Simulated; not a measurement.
# Mo2Rh6, LDA: a self-consistent calculation at fixed positions

Program: an electronic-structure code (development build), plane waves with its own PAW datasets. The cell matches entry 1523677 of the Crystallography Open Database, at 1.048 times its volume per atom.

## Input

Lengths are in Å, energies in eV and positions fractional. Keys for the starting density, mixing and convergence are left out.

```yaml
crystal:
  lattice:
    - [2.770973, 4.799461, 0.0]
    - [-2.770973, 4.799461, 0.0]
    - [0.0, 0.0, 4.418524]
  atoms:
    - { symbol: Mo, position: [0.3333, 0.3334, 0.25] }
    - { symbol: Mo, position: [0.6666, 0.6667, 0.75] }
    - { symbol: Rh, position: [0.833, 0.833, 0.25] }
    - { symbol: Rh, position: [0.167, 0.666, 0.75] }
    - { symbol: Rh, position: [0.334, 0.833, 0.25] }
    - { symbol: Rh, position: [0.167, 0.167, 0.75] }
    - { symbol: Rh, position: [0.833, 0.334, 0.25] }
    - { symbol: Rh, position: [0.666, 0.167, 0.75] }
kpoints:
  mp_grid: { grid: [4, 4, 4], shift: [0.0, 0.0, 0.5] }
magnetization:
  spin_polarized: false
scf:
  occupations: { method: fermi_dirac, width: 0.0835 }
  lower_state_search: "off"
hamiltonian:
  pseudopotentials: { kind: paw }
  xc: lda
basis:
  ecutwfc: 420
```

## Result

- Free energy: -47359.3059 eV per cell, -5919.9132 eV per atom (its zero depends on the PAW datasets)
- Energy extrapolated to zero smearing: -47359.2347 eV per cell
- Valence electrons: 130
- k-points at the start of the run: 14
- Spin: not polarised

Electrons near each atom are the smooth valence density's integral over a sphere (radii in Å: Mo 1.40, Rh 1.40). The spheres may overlap, only waves up to 11 Å⁻¹ are summed, and the values aren't ionic charges.

| Atom | Electrons |
|---|---|
| Mo 1 | 12.63 |
| Mo 2 | 12.63 |
| Rh 3 | 16.40 |
| Rh 4 | 16.40 |
| Rh 5 | 16.40 |
| Rh 6 | 16.40 |
| Rh 7 | 16.40 |
| Rh 8 | 16.40 |

Long-wave Fourier components of the smooth valence density, as its integral over the cell times exp(-iG·r), in electrons:

| h k l | d, Å | Re | Im |
|---|---|---|---|
| 0 1 0 | 4.800 | 2.97 | 0.00 |
| 1 0 0 | 4.800 | 2.97 | 0.00 |
| 1 1 0 | 4.800 | 2.97 | 0.00 |
| 0 1 1 | 3.251 | 5.48 | 0.00 |
| 0 1 -1 | 3.251 | -5.48 | 0.00 |
| 1 0 1 | 3.251 | 5.48 | 0.00 |
| 1 0 -1 | 3.251 | -5.48 | 0.00 |
| 1 1 1 | 3.251 | -5.48 | 0.00 |
| 1 1 -1 | 3.251 | 5.48 | 0.00 |
| 1 -1 0 | 2.771 | -5.84 | 0.01 |
| 1 2 0 | 2.771 | -5.84 | 0.00 |
| 2 1 0 | 2.771 | -5.84 | 0.00 |
| 0 2 0 | 2.400 | -31.3 | 0.00 |
| 2 0 0 | 2.400 | -31.3 | 0.00 |

This state isn't known to be the ground state.
